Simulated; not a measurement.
# ReMgGeH, B3LYP: a self-consistent calculation at fixed positions

Program: an electronic-structure code (development build), plane waves with its own PAW datasets. The cell is a known structure type with other elements put in, at an estimated volume. It was generated, and needn't be a real material.

## Input

Lengths are in Å, energies in eV and positions fractional. Keys for the starting density, mixing and convergence are left out.

```yaml
crystal:
  lattice:
    - [1.903938, 3.297716, 0.0]
    - [-1.903938, 3.297716, 0.0]
    - [0.0, 0.0, 4.571426]
  atoms:
    - { symbol: Re, position: [0.0, 0.0, 0.0] }
    - { symbol: Mg, position: [0.66667, 0.66666, 0.5395] }
    - { symbol: Ge, position: [0.33333, 0.33334, 0.4551] }
    - { symbol: H, position: [0.66667, 0.66666, 0.8703] }
kpoints:
  mp_grid: { grid: [3, 3, 2], shift: [0, 0, 0] }
magnetization:
  spin_polarized: false
scf:
  occupations: { method: fermi_dirac }
hamiltonian:
  pseudopotentials: { kind: paw }
  xc: b3lyp
basis:
  ecutwfc: 420
```

## Result

The hybrid ran on the mesh above. Its free energy and density were then corrected to a 6×6×4 mesh, by adding the change that a BLYP run showed between the two meshes.

- Free energy: -17121.0841 eV per cell, -4280.2710 eV per atom (its zero depends on the PAW datasets)
- Valence electrons: 40
- k-points at the start of the run: 6
- Spin: not polarised

Electrons near each atom are the smooth valence density's integral over a sphere (radii in Å: Re 1.40, Mg 1.40, Ge 1.40, H 0.66). The spheres may overlap, only waves up to 11 Å⁻¹ are summed, and the values aren't ionic charges.

| Atom | Electrons |
|---|---|
| Re 1 | 13.15 |
| Mg 2 | 9.95 |
| Ge 3 | 13.26 |
| H 4 | 0.69 |

Long-wave Fourier components of the smooth valence density, as its integral over the cell times exp(-iG·r), in electrons:

| h k l | d, Å | Re | Im |
|---|---|---|---|
| 0 0 1 | 4.571 | -7.41 | -0.59 |
| 0 1 0 | 3.298 | -0.15 | -1.82 |
| 1 0 0 | 3.298 | -0.15 | -1.82 |
| 1 1 0 | 3.298 | -0.15 | 1.82 |
| 0 1 1 | 2.675 | 10.5 | 2.41 |
| 0 1 -1 | 2.675 | 18.5 | 2.07 |
| 1 0 1 | 2.675 | 10.5 | 2.41 |
| 1 0 -1 | 2.675 | 18.5 | 2.07 |
| 1 1 1 | 2.675 | 18.5 | -2.07 |
| 1 1 -1 | 2.675 | 10.5 | -2.41 |
| 0 0 2 | 2.286 | 17.9 | 1.92 |
| 1 2 0 | 1.904 | 17.1 | 0.00 |
| 1 -1 0 | 1.904 | 17.1 | 0.00 |
| 2 1 0 | 1.904 | 17.1 | 0.00 |

This state isn't known to be the ground state.
